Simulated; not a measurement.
# O2CH3, r2SCAN: a self-consistent calculation at fixed positions

Program: an electronic-structure code (development build), plane waves with its own PAW datasets. The system is an isolated atom, molecule or cluster in a periodic box.

## Input

Lengths are in Å, energies in eV and positions fractional. Keys for the starting density, mixing and convergence are left out.

```yaml
crystal:
  lattice:
    - [11.148596, 0.0, 0.0]
    - [0.0, 9.993784, 0.0]
    - [0.0, 0.0, 10.661335]
  atoms:
    - { symbol: O, position: [0.614527511, 0.428664177, 0.481863227] }
    - { symbol: C, position: [0.550416931, 0.537986277, 0.532439656], spin: 1.0 }
    - { symbol: O, position: [0.432414284, 0.497387864, 0.558360674] }
    - { symbol: H, position: [0.5983321, 0.429804254, 0.389721003] }
    - { symbol: H, position: [0.597039037, 0.564970486, 0.610278997] }
    - { symbol: H, position: [0.385472489, 0.571335823, 0.58924227] }
kpoints:
  mp_grid: { grid: [1, 1, 1], shift: [0.0, 0.0, 0.0] }
magnetization:
  spin_polarized: true
scf:
  occupations: { method: gaussian, width: 0.0126 }
hamiltonian:
  pseudopotentials: { kind: paw }
  xc: r2scan
basis:
  ecutwfc: 500
```

## Result

- Free energy: -1433.5253 eV per cell, -238.9209 eV per atom (its zero depends on the PAW datasets)
- Energy extrapolated to zero smearing: -1433.5253 eV per cell
- Valence electrons: 19
- k-points at the start of the run: 1
- Spin: collinear
- Total spin moment of the cell: about 1.0 μB

Electrons near each atom are the smooth valence density's integral over a sphere (radii in Å: O 0.95, C 1.06, H 0.66). The spheres may overlap, only waves up to 11 Å⁻¹ are summed, and the values aren't ionic charges. The spin moments are the program's own, from other spheres that don't overlap.

| Atom | Electrons | Spin moment, μB |
|---|---|---|
| O 1 | 5.95 | 0.03 |
| C 2 | 4.69 | 0.14 |
| O 3 | 5.98 | 0.06 |
| H 4 | 0.97 | 0.01 |
| H 5 | 0.99 | 0.01 |
| H 6 | 1.06 | 0.00 |

Long-wave Fourier components of the smooth valence density, as its integral over the cell times exp(-iG·r), in electrons:

| h k l | d, Å | Re | Im |
|---|---|---|---|
| 1 0 0 | 11.149 | -15.7 | 3.16 |
| 0 0 1 | 10.661 | -17.4 | 2.73 |
| 0 1 0 | 9.994 | -17.3 | -1.52 |
| 1 0 1 | 7.705 | 15.6 | -5.54 |
| 1 0 -1 | 7.705 | 13.1 | -0.55 |
| 1 1 0 | 7.442 | 15.9 | -1.61 |
| 1 -1 0 | 7.442 | 12.8 | -3.50 |
| 0 1 1 | 7.291 | 14.9 | -1.09 |
| 0 1 -1 | 7.291 | 16.8 | 4.18 |
| 1 1 1 | 6.102 | -15.0 | 3.52 |
| 1 1 -1 | 6.102 | -14.1 | -0.52 |
| 1 -1 1 | 6.102 | -13.6 | 6.24 |
| 1 -1 -1 | 6.102 | -9.70 | 0.65 |
| 2 0 0 | 5.574 | 7.69 | -4.01 |

This state isn't known to be the ground state.
